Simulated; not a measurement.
# Fe2C2O6, PBE +U: a self-consistent calculation at fixed positions

Program: an electronic-structure code (development build), plane waves with its own PAW datasets. The cell matches entry 9015534 of the Crystallography Open Database, at 1.004 times its volume per atom.

## Input

Lengths are in Å, energies in eV and positions fractional. Keys for the starting density, mixing and convergence are left out.

```yaml
crystal:
  lattice:
    - [2.3498293, 1.3566735, 5.14953026]
    - [-2.3498293, 1.3566735, 5.14953026]
    - [0.0, -2.71334699, 5.14953026]
  atoms:
    - { symbol: Fe, position: [0.0, 0.0, 0.0] }
    - { symbol: Fe, position: [0.5, 0.5, 0.5] }
    - { symbol: C, position: [0.25, 0.25, 0.25] }
    - { symbol: C, position: [0.75, 0.75, 0.75] }
    - { symbol: O, position: [0.5245, 0.9755, 0.25] }
    - { symbol: O, position: [0.25, 0.5245, 0.9755] }
    - { symbol: O, position: [0.9755, 0.25, 0.5245] }
    - { symbol: O, position: [0.4755, 0.0245, 0.75] }
    - { symbol: O, position: [0.75, 0.4755, 0.0245] }
    - { symbol: O, position: [0.0245, 0.75, 0.4755] }
  symmetry: { detect: false, time_reversal: true }
kpoints:
  mp_grid: { grid: [5, 5, 5], shift: [0.5, 0.5, 0.5] }
magnetization:
  spin_polarized: true
scf:
  occupations: { method: fermi_dirac }
  lower_state_search: "off"
hamiltonian:
  pseudopotentials: { kind: paw }
  xc: pbe
  hubbard:
    projectors: all-electron-ortho-atomic
    sites: [{ species: Fe, l: d, u_eff: 2.31 }]
basis:
  ecutwfc: 420
```

## Result

- Free energy: -12863.5727 eV per cell, -1286.3573 eV per atom (its zero depends on the PAW datasets)
- Energy extrapolated to zero smearing: -12863.5727 eV per cell
- Valence electrons: 76
- k-points at the start of the run: 63
- Spin: collinear
- Total spin moment of the cell: about 0.0 μB

Electrons near each atom are the smooth valence density's integral over a sphere (radii in Å: Fe 1.40, C 1.06, O 0.95). The spheres may overlap, only waves up to 11 Å⁻¹ are summed, and the values aren't ionic charges. The spin moments are the program's own, from other spheres that don't overlap.

| Atom | Electrons | Spin moment, μB |
|---|---|---|
| Fe 1 | 15.26 | -3.44 |
| Fe 2 | 15.26 | 3.44 |
| C 3 | 5.92 | 0.00 |
| C 4 | 5.92 | 0.00 |
| O 5 | 5.98 | 0.00 |
| O 6 | 5.98 | 0.00 |
| O 7 | 5.98 | 0.00 |
| O 8 | 5.98 | 0.00 |
| O 9 | 5.98 | 0.00 |
| O 10 | 5.98 | 0.00 |

Long-wave Fourier components of the smooth valence density, as its integral over the cell times exp(-iG·r), in electrons:

| h k l | d, Å | Re | Im |
|---|---|---|---|
| 0 1 0 | 3.936 | 0.03 | 0.00 |
| 0 0 1 | 3.936 | -0.03 | 0.00 |
| 0 1 1 | 3.601 | 13.0 | 0.00 |
| 1 0 1 | 3.601 | 13.1 | 0.00 |
| 1 1 0 | 3.601 | 13.1 | 0.00 |
| 1 2 1 | 2.802 | 31.3 | 0.00 |
| 2 1 1 | 2.802 | 31.4 | 0.00 |
| 1 1 2 | 2.802 | 31.3 | 0.00 |
| 2 2 2 | 2.575 | -6.61 | 0.00 |
| 2 1 2 | 2.461 | -0.17 | 0.00 |
| 2 2 1 | 2.461 | 0.17 | 0.00 |
| 1 -1 0 | 2.350 | 12.9 | 0.00 |
| 0 1 -1 | 2.350 | 12.9 | 0.00 |
| 1 0 -1 | 2.350 | 12.9 | 0.00 |

This state isn't known to be the ground state.
